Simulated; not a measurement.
# K2O6NiW, PBEsol: a self-consistent calculation at fixed positions

Program: an electronic-structure code (development build), plane waves with its own PAW datasets. The cell is a known structure type with other elements put in, at an estimated volume. It was generated, and needn't be a real material.

## Input

Lengths are in Å, energies in eV and positions fractional. Keys for the starting density, mixing and convergence are left out.

```yaml
crystal:
  lattice:
    - [0.0, 4.09187472, 4.09187472]
    - [4.09187472, 0.0, 4.09187472]
    - [4.09187472, 4.09187472, 0.0]
  atoms:
    - { symbol: K, position: [0.25, 0.25, 0.25] }
    - { symbol: K, position: [0.75, 0.75, 0.75] }
    - { symbol: O, position: [0.75, 0.25, 0.25] }
    - { symbol: O, position: [0.25, 0.75, 0.25] }
    - { symbol: O, position: [0.25, 0.75, 0.75] }
    - { symbol: O, position: [0.75, 0.25, 0.75] }
    - { symbol: O, position: [0.25, 0.25, 0.75] }
    - { symbol: O, position: [0.75, 0.75, 0.25] }
    - { symbol: Ni, position: [0.0, 0.0, 0.0] }
    - { symbol: W, position: [0.5, 0.5, 0.5] }
kpoints:
  mp_grid: { grid: [4, 4, 4], shift: [0.0, 0.0, 0.0] }
magnetization:
  spin_polarized: false
scf:
  occupations: { method: fermi_dirac }
  lower_state_search: "off"
hamiltonian:
  pseudopotentials: { kind: paw }
  xc: pbesol
basis:
  ecutwfc: 420
```

## Result

- Free energy: -22457.1135 eV per cell, -2245.7113 eV per atom (its zero depends on the PAW datasets)
- Energy extrapolated to zero smearing: -22456.9753 eV per cell
- Valence electrons: 86
- k-points at the start of the run: 8
- Spin: not polarised

Electrons near each atom are the smooth valence density's integral over a sphere (radii in Å: K 1.40, O 0.95, Ni 1.38, W 1.40). The spheres may overlap, only waves up to 11 Å⁻¹ are summed, and the values aren't ionic charges.

| Atom | Electrons |
|---|---|
| K 1 | 7.87 |
| K 2 | 7.87 |
| O 3 | 5.53 |
| O 4 | 5.53 |
| O 5 | 5.53 |
| O 6 | 5.53 |
| O 7 | 5.53 |
| O 8 | 5.53 |
| Ni 9 | 17.62 |
| W 10 | 12.49 |

Long-wave Fourier components of the smooth valence density, as its integral over the cell times exp(-iG·r), in electrons:

| h k l | d, Å | Re | Im |
|---|---|---|---|
| 0 0 1 | 4.725 | 5.44 | 0.00 |
| 0 1 0 | 4.725 | 5.44 | 0.00 |
| 1 0 0 | 4.725 | 5.44 | 0.00 |
| 1 1 1 | 4.725 | 5.44 | 0.00 |
| 0 1 1 | 4.092 | 21.8 | 0.00 |
| 1 0 1 | 4.092 | 21.8 | 0.00 |
| 1 1 0 | 4.092 | 21.8 | 0.00 |
| 0 1 -1 | 2.893 | 21.0 | 0.00 |
| 1 0 -1 | 2.893 | 21.0 | 0.00 |
| 1 1 2 | 2.893 | 21.0 | 0.00 |
| 1 2 1 | 2.893 | 21.0 | 0.00 |
| 1 -1 0 | 2.893 | 21.0 | 0.00 |
| 2 1 1 | 2.893 | 21.0 | 0.00 |
| 0 1 2 | 2.467 | 6.54 | 0.00 |

This state isn't known to be the ground state.
